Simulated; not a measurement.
# O7MoLi4, a composed functional: a self-consistent calculation at fixed positions

Program: an electronic-structure code (development build), plane waves with its own PAW datasets. The system is an isolated atom, molecule or cluster in a periodic box.

## Input

Lengths are in Å, energies in eV and positions fractional. Keys for the starting density, mixing and convergence are left out.

```yaml
crystal:
  lattice:
    - [16.022441, 0.0, 0.0]
    - [0.0, 16.022441, 0.0]
    - [0.0, 0.0, 16.022441]
  atoms:
    - { symbol: O, position: [0.460359302, 0.577698485, 0.430868203] }
    - { symbol: Mo, position: [0.5, 0.5, 0.5], spin: 2 }
    - { symbol: O, position: [0.421312261, 0.45003727, 0.555156404] }
    - { symbol: Li, position: [0.382131705, 0.323321859, 0.558202683] }
    - { symbol: Li, position: [0.331279075, 0.495014608, 0.628220244] }
    - { symbol: O, position: [0.555670847, 0.425588795, 0.440569432] }
    - { symbol: O, position: [0.389622794, 0.623832586, 0.616081992] }
    - { symbol: O, position: [0.624805893, 0.368299197, 0.631266524] }
    - { symbol: Li, position: [0.663986449, 0.495014608, 0.628220244] }
    - { symbol: O, position: [0.567972356, 0.546383863, 0.570340935] }
    - { symbol: O, position: [0.60883863, 0.672053765, 0.433258361] }
    - { symbol: Li, position: [0.626316075, 0.675201841, 0.558202683] }
kpoints:
  mp_grid: { grid: [1, 1, 1], shift: [0.0, 0.0, 0.0] }
magnetization:
  spin_polarized: true
scf:
  occupations: { method: fermi_dirac }
hamiltonian:
  pseudopotentials: { kind: paw }
  xc: { exchange: { slater: 0.3, b88: 0.7 }, correlation: vwn5 }
basis:
  ecutwfc: 420
```

## Result

- Free energy: -9771.4473 eV per cell, -814.2873 eV per atom (its zero depends on the PAW datasets)
- Energy extrapolated to zero smearing: -9771.3454 eV per cell
- Valence electrons: 68
- k-points at the start of the run: 1
- Spin: collinear
- Total spin moment of the cell: about -4.0 μB

Electrons near each atom are the smooth valence density's integral over a sphere (radii in Å: O 0.95, Mo 1.40, Li 1.40). The spheres may overlap, only waves up to 11 Å⁻¹ are summed, and the values aren't ionic charges. The spin moments are the program's own, from other spheres that don't overlap.

| Atom | Electrons | Spin moment, μB |
|---|---|---|
| O 1 | 5.62 | -0.09 |
| Mo 2 | 14.58 | 0.00 |
| O 3 | 5.82 | -0.01 |
| Li 4 | 2.26 | 0.00 |
| Li 5 | 2.56 | 0.00 |
| O 6 | 5.65 | -0.02 |
| O 7 | 5.23 | -1.14 |
| O 8 | 5.25 | -1.05 |
| Li 9 | 2.67 | 0.00 |
| O 10 | 5.80 | -0.02 |
| O 11 | 5.24 | -1.10 |
| Li 12 | 2.52 | 0.00 |

Long-wave Fourier components of the smooth valence density, as its integral over the cell times exp(-iG·r), in electrons:

| h k l | d, Å | Re | Im |
|---|---|---|---|
| 0 0 1 | 16.022 | -58.9 | 11.3 |
| 0 1 0 | 16.022 | -55.2 | 5.22 |
| 1 0 0 | 16.022 | -56.7 | 4.81 |
| 0 1 1 | 11.330 | 51.0 | -14.2 |
| 0 1 -1 | 11.330 | 45.2 | 4.35 |
| 1 0 1 | 11.330 | 50.9 | -11.0 |
| 1 0 -1 | 11.330 | 48.8 | 3.19 |
| 1 1 0 | 11.330 | 46.6 | -6.60 |
| 1 -1 0 | 11.330 | 46.7 | 2.12 |
| 1 1 1 | 9.251 | -42.6 | 15.0 |
| 1 1 -1 | 9.251 | -37.5 | -3.46 |
| 1 -1 1 | 9.251 | -41.2 | 0.07 |
| 1 -1 -1 | 9.251 | -44.4 | -4.63 |
| 0 0 2 | 8.011 | 36.5 | -15.1 |

This state isn't known to be the ground state.
